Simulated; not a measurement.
# TiPt3, a composed functional: a self-consistent calculation at fixed positions

Program: an electronic-structure code (development build), plane waves with its own PAW datasets. The cell is strained, with displaced atoms. It was generated, and needn't be a real material.

## Input

Lengths are in Å, energies in eV and positions fractional. Keys for the starting density, mixing and convergence are left out.

```yaml
crystal:
  lattice:
    - [3.944974, -0.016865, -0.001803]
    - [-0.016865, 3.951964, 0.00637]
    - [-0.001803, 0.00637, 3.964124]
  atoms:
    - { symbol: Ti, position: [0.017615, 0.995743, 0.979645] }
    - { symbol: Pt, position: [0.996143, 0.522411, 0.518736] }
    - { symbol: Pt, position: [0.488357, 0.998495, 0.515765] }
    - { symbol: Pt, position: [0.485511, 0.504997, 0.974552] }
kpoints:
  mp_grid: { grid: [3, 3, 3], shift: [0, 0, 0] }
magnetization:
  spin_polarized: false
scf:
  occupations: { method: methfessel_paxton, width: 0.0518 }
hamiltonian:
  pseudopotentials: { kind: paw }
  xc:
    exchange: pbe
    correlation: pbe
    exx: { coeff: 0.109, omega: 0.326 }
basis:
  ecutwfc: 420
```

## Result

The hybrid ran on the mesh above. Its free energy and density were then corrected to a 5×5×5 mesh, by adding the change that a PBE run showed between the two meshes.

- Free energy: -40074.5448 eV per cell, -10018.6362 eV per atom (its zero depends on the PAW datasets)
- Valence electrons: 66
- k-points at the start of the run: 14
- Spin: not polarised

Electrons near each atom are the smooth valence density's integral over a sphere (radii in Å: Ti 1.40, Pt 1.40). The spheres may overlap, only waves up to 11 Å⁻¹ are summed, and the values aren't ionic charges.

| Atom | Electrons |
|---|---|
| Ti 1 | 10.96 |
| Pt 2 | 17.16 |
| Pt 3 | 17.15 |
| Pt 4 | 17.16 |

Long-wave Fourier components of the smooth valence density, as its integral over the cell times exp(-iG·r), in electrons:

| h k l | d, Å | Re | Im |
|---|---|---|---|
| 0 0 1 | 3.964 | -4.71 | 6.14 |
| 0 1 0 | 3.952 | -4.49 | 2.66 |
| 1 0 0 | 3.945 | -4.59 | -2.85 |
| 1 -1 0 | 2.804 | -3.34 | -2.05 |
| 0 1 1 | 2.803 | -3.66 | -1.90 |
| 1 0 -1 | 2.797 | -3.57 | -0.67 |
| 1 0 1 | 2.795 | -2.99 | -1.70 |
| 0 1 -1 | 2.794 | -3.14 | -0.12 |
| 1 1 0 | 2.780 | -3.27 | 0.38 |
| 1 -1 -1 | 2.292 | 28.6 | 1.72 |
| 1 -1 1 | 2.286 | 28.8 | 2.23 |
| 1 1 1 | 2.278 | 28.6 | 0.00 |
| 1 1 -1 | 2.274 | 28.6 | -0.52 |
| 0 0 2 | 1.982 | 22.7 | 0.44 |

This state isn't known to be the ground state.
